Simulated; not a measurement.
# DyS2Cs, a composed functional: a self-consistent calculation at fixed positions

Program: an electronic-structure code (development build), plane waves with its own PAW datasets. The cell is a known structure type with other elements put in, then strained and with its atoms displaced. It was generated, and needn't be a real material.

## Input

Lengths are in Å, energies in eV and positions fractional. Keys for the starting density, mixing and convergence are left out.

```yaml
crystal:
  lattice:
    - [2.172123, 3.671988, 0.032592]
    - [-2.02839, 3.589004, 0.056796]
    - [-0.093388, -2.323365, 7.946027]
  atoms:
    - { symbol: Dy, position: [0.514375, 0.486842, 0.513361] }
    - { symbol: S, position: [0.260758, 0.235708, 0.694744] }
    - { symbol: S, position: [0.808449, 0.753134, 0.334604] }
    - { symbol: Cs, position: [0.000791, 0.999509, 0.988372] }
kpoints:
  mp_grid: { grid: [5, 5, 3], shift: [0.0, 0.5, 0.0] }
magnetization:
  spin_polarized: false
scf:
  occupations: { method: methfessel_paxton, width: 0.0494 }
  lower_state_search: "off"
hamiltonian:
  pseudopotentials: { kind: paw }
  xc: { exchange: { b88: 0.65, rpw86: 0.35 }, correlation: lda }
basis:
  ecutwfc: 420
```

## Result

- Free energy: -18348.7935 eV per cell, -4587.1984 eV per atom (its zero depends on the PAW datasets)
- Energy extrapolated to zero smearing: -18348.7904 eV per cell
- Valence electrons: 41
- k-points at the start of the run: 38
- Spin: not polarised

Electrons near each atom are the smooth valence density's integral over a sphere (radii in Å: Dy 1.40, S 1.32, Cs 1.40). The spheres may overlap, only waves up to 11 Å⁻¹ are summed, and the values aren't ionic charges.

| Atom | Electrons |
|---|---|
| Dy 1 | 17.79 |
| S 2 | 5.42 |
| S 3 | 5.36 |
| Cs 4 | 6.72 |

Long-wave Fourier components of the smooth valence density, as the integral over the cell of the density times exp(-iG·r), in electrons:

| h k l | d, Å | Re | Im |
|---|---|---|---|
| 0 0 1 | 7.974 | -15.5 | 2.50 |
| 0 0 2 | 3.987 | 14.2 | -0.89 |
| 1 0 0 | 3.655 | -8.91 | 1.01 |
| 1 1 -1 | 3.573 | -8.27 | -1.52 |
| 0 1 0 | 3.545 | -9.53 | -1.15 |
| 1 0 -1 | 3.531 | 11.3 | 0.45 |
| 1 1 0 | 3.496 | 11.2 | 1.12 |
| 0 1 -1 | 3.402 | 11.2 | 1.24 |
| 1 0 1 | 3.148 | 20.9 | -3.57 |
| 0 1 1 | 3.098 | 21.2 | -0.08 |
| 1 1 -2 | 3.068 | 20.3 | 1.59 |
| 1 1 1 | 2.926 | -6.55 | 0.46 |
| 1 0 -2 | 2.923 | -6.10 | -1.49 |
| 0 1 -2 | 2.832 | -5.65 | -2.59 |

This state isn't known to be the ground state. Spin polarisation was switched off, and a magnetic state may lie much lower.
